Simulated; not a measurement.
# Te4Rb4Ir2, PBE0: a self-consistent calculation at fixed positions

Program: an electronic-structure code (development build), plane waves with its own PAW datasets. The cell is a known structure type with other elements put in, at an estimated volume. It was generated, and needn't be a real material.

## Input

Lengths are in Å, energies in eV and positions fractional. Keys for the starting density, mixing and convergence are left out.

```yaml
crystal:
  lattice:
    - [0.0, 0.0, 7.078885]
    - [7.757834, 0.0, 0.0]
    - [3.878917, 7.371814, -3.539442]
  atoms:
    - { symbol: Te, position: [0.8948, 0.2984, 0.7896] }
    - { symbol: Te, position: [0.1052, 0.7016, 0.2104] }
    - { symbol: Te, position: [0.6052, 0.088, 0.2104] }
    - { symbol: Te, position: [0.3948, 0.912, 0.7896] }
    - { symbol: Rb, position: [0.1451, 0.1845, 0.2902] }
    - { symbol: Rb, position: [0.8549, 0.8155, 0.7098] }
    - { symbol: Rb, position: [0.3549, 0.4747, 0.7098] }
    - { symbol: Rb, position: [0.6451, 0.5253, 0.2902] }
    - { symbol: Ir, position: [0.25, 0.0, 0.0] }
    - { symbol: Ir, position: [0.75, 0.0, 0.0] }
kpoints:
  mp_grid: { grid: [2, 2, 1], shift: [0, 0, 0] }
magnetization:
  spin_polarized: false
scf:
  occupations: { method: fermi_dirac }
hamiltonian:
  pseudopotentials: { kind: paw }
  xc: pbe0
basis:
  ecutwfc: 420
```

## Result

The hybrid ran on the mesh above. Its free energy and density were then corrected to a 3×3×3 mesh, by adding the change that a PBE run showed between the two meshes.

- Free energy: -64884.5953 eV per cell, -6488.4595 eV per atom (its zero depends on the PAW datasets)
- Valence electrons: 134
- k-points at the start of the run: 4
- Spin: not polarised

Electrons near each atom are the smooth valence density's integral over a sphere (radii in Å: Te 1.40, Rb 1.40, Ir 1.40). The spheres may overlap, only waves up to 11 Å⁻¹ are summed, and the values aren't ionic charges.

| Atom | Electrons |
|---|---|
| Te 1 | 14.08 |
| Te 2 | 14.08 |
| Te 3 | 14.09 |
| Te 4 | 14.09 |
| Rb 5 | 7.45 |
| Rb 6 | 7.45 |
| Rb 7 | 7.45 |
| Rb 8 | 7.45 |
| Ir 9 | 15.69 |
| Ir 10 | 15.69 |

Long-wave Fourier components of the smooth valence density, as its integral over the cell times exp(-iG·r), in electrons:

| h k l | d, Å | Re | Im |
|---|---|---|---|
| 0 0 1 | 7.372 | 37.8 | 0.00 |
| 0 1 0 | 6.865 | 37.7 | 0.00 |
| 0 1 1 | 6.865 | 37.5 | 0.00 |
| 1 0 -1 | 6.381 | -0.04 | 0.00 |
| 1 1 0 | 5.229 | 0.03 | 0.00 |
| 1 1 1 | 4.265 | 23.8 | 0.00 |
| 1 -1 0 | 4.265 | -23.9 | 0.00 |
| 1 1 -1 | 4.265 | -23.9 | 0.00 |
| 1 -1 -2 | 4.265 | 23.9 | 0.00 |
| 0 1 2 | 4.152 | 28.4 | 0.00 |
| 0 1 -1 | 4.152 | 28.5 | 0.00 |
| 1 0 1 | 4.037 | 0.02 | 0.00 |
| 1 0 -2 | 4.037 | 0.04 | 0.00 |
| 0 2 1 | 3.879 | -21.9 | 0.00 |

This state isn't known to be the ground state.
